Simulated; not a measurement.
# Hg3Th, HSE06: a self-consistent calculation at fixed positions

Program: an electronic-structure code (development build), plane waves with its own PAW datasets. The cell is a known structure type with other elements put in, at an estimated volume. It was generated, and needn't be a real material.

## Input

Lengths are in Å, energies in eV and positions fractional. Keys for the starting density, mixing and convergence are left out.

```yaml
crystal:
  lattice:
    - [4.636687, 0.0, 0.0]
    - [0.0, 4.636687, 0.0]
    - [0.0, 0.0, 4.636687]
  atoms:
    - { symbol: Hg, position: [0.0, 0.5, 0.5] }
    - { symbol: Hg, position: [0.5, 0.0, 0.5] }
    - { symbol: Hg, position: [0.5, 0.5, 0.0] }
    - { symbol: Th, position: [0.0, 0.0, 0.0] }
kpoints:
  mp_grid: { grid: [2, 2, 2], shift: [0, 0, 0] }
magnetization:
  spin_polarized: false
scf:
  occupations: { method: fermi_dirac }
hamiltonian:
  pseudopotentials: { kind: paw }
  xc: hse06
basis:
  ecutwfc: 420
```

## Result

The hybrid ran on the mesh above. Its free energy and density were then corrected to a 4×4×4 mesh, by adding the change that a PBE run showed between the two meshes.

- Free energy: -54687.1666 eV per cell, -13671.7916 eV per atom (its zero depends on the PAW datasets)
- Valence electrons: 72
- k-points at the start of the run: 4
- Spin: not polarised

Electrons near each atom are the smooth valence density's integral over a sphere (radii in Å: Hg 1.40, Th 1.40). The spheres may overlap, only waves up to 11 Å⁻¹ are summed, and the values aren't ionic charges.

| Atom | Electrons |
|---|---|
| Hg 1 | 18.64 |
| Hg 2 | 18.64 |
| Hg 3 | 18.64 |
| Th 4 | 8.38 |

Long-wave Fourier components of the smooth valence density, as the integral over the cell of the density times exp(-iG·r), in electrons:

| h k l | d, Å | Re | Im |
|---|---|---|---|
| 0 0 1 | 4.637 | -9.16 | 0.00 |
| 0 1 0 | 4.637 | -9.16 | 0.00 |
| 1 0 0 | 4.637 | -9.16 | 0.00 |
| 0 1 1 | 3.279 | -9.10 | 0.00 |
| 0 1 -1 | 3.279 | -9.10 | 0.00 |
| 1 0 1 | 3.279 | -9.10 | 0.00 |
| 1 0 -1 | 3.279 | -9.10 | 0.00 |
| 1 1 0 | 3.279 | -9.10 | 0.00 |
| 1 -1 0 | 3.279 | -9.10 | 0.00 |
| 1 1 1 | 2.677 | 36.5 | 0.00 |
| 1 1 -1 | 2.677 | 36.5 | 0.00 |
| 1 -1 1 | 2.677 | 36.5 | 0.00 |
| 1 -1 -1 | 2.677 | 36.5 | 0.00 |
| 0 0 2 | 2.318 | 30.7 | 0.00 |

This state isn't known to be the ground state.
